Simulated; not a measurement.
# Nb2Cu2Li2O8, a composed functional +U: a self-consistent calculation at fixed positions

Program: an electronic-structure code (development build), plane waves with its own PAW datasets. The cell is a known structure type with other elements put in, at an estimated volume. It was generated, and needn't be a real material.

## Input

Lengths are in Å, energies in eV and positions fractional. Keys for the starting density, mixing and convergence are left out.

```yaml
crystal:
  lattice:
    - [0.0, 5.95197834, 0.0]
    - [5.79011748, 0.0, 0.0]
    - [2.89505874, 2.97598917, -4.481911]
  atoms:
    - { symbol: Nb, position: [0.637, 0.387, 0.226] }
    - { symbol: Nb, position: [0.363, 0.613, 0.774] }
    - { symbol: Cu, position: [0.0, 0.0, 0.0] }
    - { symbol: Cu, position: [0.5, 0.0, 0.0] }
    - { symbol: Li, position: [0.0, 0.0, 0.5] }
    - { symbol: Li, position: [0.0, 0.5, 0.5] }
    - { symbol: O, position: [0.285, 0.275, 0.45] }
    - { symbol: O, position: [0.765, 0.275, 0.45] }
    - { symbol: O, position: [0.715, 0.725, 0.55] }
    - { symbol: O, position: [0.235, 0.725, 0.55] }
    - { symbol: O, position: [0.25, 0.23, 0.0] }
    - { symbol: O, position: [0.25, 0.77, 0.0] }
    - { symbol: O, position: [0.75, 0.23, 0.0] }
    - { symbol: O, position: [0.75, 0.77, 0.0] }
kpoints:
  mp_grid: { grid: [4, 4, 4], shift: [0.0, 0.0, 0.0] }
magnetization:
  spin_polarized: false
scf:
  occupations: { method: tetrahedron }
  lower_state_search: "off"
hamiltonian:
  pseudopotentials: { kind: paw }
  xc: { exchange: r2scan, correlation: pbe }
  hubbard:
    projectors: all-electron-ortho-atomic
    sites:
      - { species: Cu, l: d, u_eff: 2.29 }
      - { species: Nb, l: d, u_eff: 1.47 }
basis:
  ecutwfc: 500
```

## Result

- Free energy: -27349.7454 eV per cell, -1953.5532 eV per atom (its zero depends on the PAW datasets)
- Valence electrons: 118
- k-points at the start of the run: 18
- Spin: not polarised

Electrons near each atom are the smooth valence density's integral over a sphere (radii in Å: Nb 1.40, Cu 1.40, Li 1.40, O 0.95). The spheres may overlap, only waves up to 11 Å⁻¹ are summed, and the values aren't ionic charges.

| Atom | Electrons |
|---|---|
| Nb 1 | 13.03 |
| Nb 2 | 13.03 |
| Cu 3 | 18.75 |
| Cu 4 | 18.75 |
| Li 5 | 3.05 |
| Li 6 | 3.05 |
| O 7 | 5.84 |
| O 8 | 5.84 |
| O 9 | 5.84 |
| O 10 | 5.84 |
| O 11 | 5.81 |
| O 12 | 5.81 |
| O 13 | 5.81 |
| O 14 | 5.81 |

Eigenvalues of the Hubbard occupation matrices (for one spin):

- Nb 1 4d: 0.29 0.30 0.31 0.34 0.35
- Nb 2 4d: 0.29 0.30 0.31 0.34 0.35
- Cu 3 3d: 0.72 0.98 1.00 1.00 1.00
- Cu 4 3d: 0.72 0.98 1.00 1.00 1.00

Long-wave Fourier components of the smooth valence density, as its integral over the cell times exp(-iG·r), in electrons:

| h k l | d, Å | Re | Im |
|---|---|---|---|
| 1 0 0 | 4.958 | -9.27 | 0.00 |
| 1 0 1 | 4.958 | 9.27 | 0.00 |
| 0 1 0 | 4.864 | 18.5 | 0.00 |
| 0 1 1 | 4.864 | 18.5 | 0.00 |
| 0 0 1 | 4.482 | 32.1 | 0.00 |
| 1 1 0 | 3.045 | 13.7 | 0.00 |
| 1 -1 1 | 3.045 | -13.7 | 0.00 |
| 1 1 2 | 3.045 | -13.7 | 0.00 |
| 1 -1 -1 | 3.045 | 13.7 | 0.00 |
| 2 0 1 | 2.976 | 12.0 | 0.00 |
| 0 2 1 | 2.895 | 38.3 | 0.00 |
| 1 0 2 | 2.670 | 12.5 | 0.00 |
| 1 0 -1 | 2.670 | -12.5 | 0.00 |
| 0 1 -1 | 2.655 | 43.3 | 0.00 |

This state isn't known to be the ground state.
